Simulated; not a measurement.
# RhLiO2, a composed functional: a self-consistent calculation at fixed positions

Program: an electronic-structure code (development build), plane waves with its own PAW datasets. The cell is strained, with displaced atoms. It was generated, and needn't be a real material.

## Input

Lengths are in Å, energies in eV and positions fractional. Keys for the starting density, mixing and convergence are left out.

```yaml
crystal:
  lattice:
    - [3.010934, -0.050664, -0.056388]
    - [-1.549343, 2.70042, 0.058709]
    - [-1.609093, 0.972643, 4.888543]
  atoms:
    - { symbol: Rh, position: [0.022243, 0.976061, 0.002632], spin: 1.0 }
    - { symbol: Li, position: [0.508185, 0.514276, 0.477855], spin: 0.0 }
    - { symbol: O, position: [0.264424, 0.771093, 0.737698], spin: 0.0 }
    - { symbol: O, position: [0.819671, 0.213236, 0.241019], spin: 0.0 }
kpoints:
  mp_grid: { grid: [4, 4, 2], shift: [0, 0, 0] }
magnetization:
  spin_polarized: true
scf:
  occupations: { method: fermi_dirac }
hamiltonian:
  pseudopotentials: { kind: paw }
  xc: { preset: r2scan0, exx: 0.394 }
basis:
  ecutwfc: 500
```

## Result

The hybrid ran on the mesh above. Its free energy and density were then corrected to a 7×7×4 mesh, by adding the change that an r2SCAN run showed between the two meshes.

- Free energy: -7754.2496 eV per cell, -1938.5624 eV per atom (its zero depends on the PAW datasets)
- Valence electrons: 32
- k-points at the start of the run: 20
- Spin: collinear, with every site's spin moment under 0.01 μB

Electrons near each atom are the smooth valence density's integral over a sphere (radii in Å: Rh 1.40, Li 1.40, O 0.95). The spheres may overlap, only waves up to 11 Å⁻¹ are summed, and the values aren't ionic charges.

| Atom | Electrons |
|---|---|
| Rh 1 | 16.23 |
| Li 2 | 3.38 |
| O 3 | 5.67 |
| O 4 | 5.73 |

Long-wave Fourier components of the smooth valence density, as the integral over the cell of the density times exp(-iG·r), in electrons:

| h k l | d, Å | Re | Im |
|---|---|---|---|
| 0 0 1 | 4.847 | 11.4 | -0.54 |
| 1 -1 -1 | 2.636 | 4.73 | -1.36 |
| 0 1 0 | 2.619 | 9.01 | 1.63 |
| 1 0 0 | 2.537 | 8.58 | -1.54 |
| 0 1 1 | 2.527 | 2.90 | 0.39 |
| 1 -1 0 | 2.463 | 3.23 | -0.20 |
| 1 0 -1 | 2.453 | 3.14 | 1.09 |
| 0 0 2 | 2.423 | 2.75 | -0.85 |
| 1 -1 -2 | 2.192 | 14.7 | -5.07 |
| 0 1 -1 | 2.131 | 15.1 | 0.77 |
| 1 0 1 | 2.087 | 14.6 | -2.20 |
| 0 1 2 | 1.990 | 4.25 | 0.34 |
| 1 0 -2 | 1.953 | 4.22 | 0.12 |
| 1 -1 1 | 1.921 | 6.61 | -2.68 |

This state isn't known to be the ground state.
